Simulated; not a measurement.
# SrO6GeTeInAg2Tm, PBEsol: a self-consistent calculation at fixed positions

Program: an electronic-structure code (development build), plane waves with its own PAW datasets. The cell is a stack of two films. It was generated, and needn't be a real material.

## Input

Lengths are in Å, energies in eV and positions fractional. Keys for the starting density, mixing and convergence are left out.

```yaml
crystal:
  lattice:
    - [4.867353, 0.119819, -0.099917]
    - [2.537443, 4.221413, 0.000367]
    - [-0.205551, 0.119547, 10.224221]
  atoms:
    - { symbol: Sr, position: [0.910257, 0.150714, 0.463796] }
    - { symbol: O, position: [0.298, 0.796087, 0.068569] }
    - { symbol: O, position: [0.922568, 0.491948, 0.081195] }
    - { symbol: O, position: [0.565718, 0.155927, 0.088698] }
    - { symbol: O, position: [0.883089, 0.790033, 0.295967] }
    - { symbol: O, position: [0.53213, 0.534246, 0.298109] }
    - { symbol: O, position: [0.296727, 0.158293, 0.294014] }
    - { symbol: Ge, position: [0.552706, 0.880532, 0.197023] }
    - { symbol: Te, position: [0.232471, 0.479875, 0.186907] }
    - { symbol: In, position: [0.963927, 0.766319, 0.92996] }
    - { symbol: Ag, position: [0.936802, 0.786361, 0.658313] }
    - { symbol: Ag, position: [0.617189, 0.469017, 0.849405] }
    - { symbol: Tm, position: [0.307515, 0.097459, 0.756148] }
kpoints:
  mp_grid: { grid: [5, 4, 2], shift: [0.5, 0.0, 0.5] }
magnetization:
  spin_polarized: false
scf:
  occupations: { method: fermi_dirac }
  lower_state_search: "off"
hamiltonian:
  pseudopotentials: { kind: paw }
  xc: pbesol
basis:
  ecutwfc: 420
```

## Result

- Free energy: -51371.4349 eV per cell, -3951.6488 eV per atom (its zero depends on the PAW datasets)
- Energy extrapolated to zero smearing: -51371.2247 eV per cell
- Valence electrons: 150
- k-points at the start of the run: 20
- Spin: not polarised

Electrons near each atom are the smooth valence density's integral over a sphere (radii in Å: Sr 1.40, O 0.95, Ge 1.40, Te 1.40, In 1.40, Ag 1.40, Tm 1.40). The spheres may overlap, only waves up to 11 Å⁻¹ are summed, and the values aren't ionic charges.

| Atom | Electrons |
|---|---|
| Sr 1 | 8.10 |
| O 2 | 5.66 |
| O 3 | 5.82 |
| O 4 | 5.84 |
| O 5 | 5.87 |
| O 6 | 5.74 |
| O 7 | 6.04 |
| Ge 8 | 15.64 |
| Te 9 | 15.90 |
| In 10 | 11.67 |
| Ag 11 | 18.19 |
| Ag 12 | 18.12 |
| Tm 13 | 20.97 |

Long-wave Fourier components of the smooth valence density, as its integral over the cell times exp(-iG·r), in electrons:

| h k l | d, Å | Re | Im |
|---|---|---|---|
| 0 0 1 | 10.215 | 24.3 | 3.63 |
| 0 0 2 | 5.108 | -41.5 | -7.79 |
| 1 1 0 | 4.290 | -16.5 | 11.3 |
| 0 1 0 | 4.157 | 3.16 | 13.9 |
| 1 0 0 | 4.106 | -2.82 | -4.11 |
| 1 1 -1 | 3.990 | -9.25 | -7.26 |
| 1 1 1 | 3.923 | 3.97 | 6.00 |
| 0 1 1 | 3.885 | -11.7 | 14.0 |
| 1 0 -1 | 3.874 | -11.1 | -13.7 |
| 0 1 -1 | 3.817 | -16.5 | -4.37 |
| 1 0 1 | 3.749 | -17.2 | 7.77 |
| 0 0 3 | 3.405 | -9.56 | -1.44 |
| 1 1 -2 | 3.324 | 7.58 | -16.4 |
| 1 0 -2 | 3.277 | 30.9 | 26.0 |

This state isn't known to be the ground state.
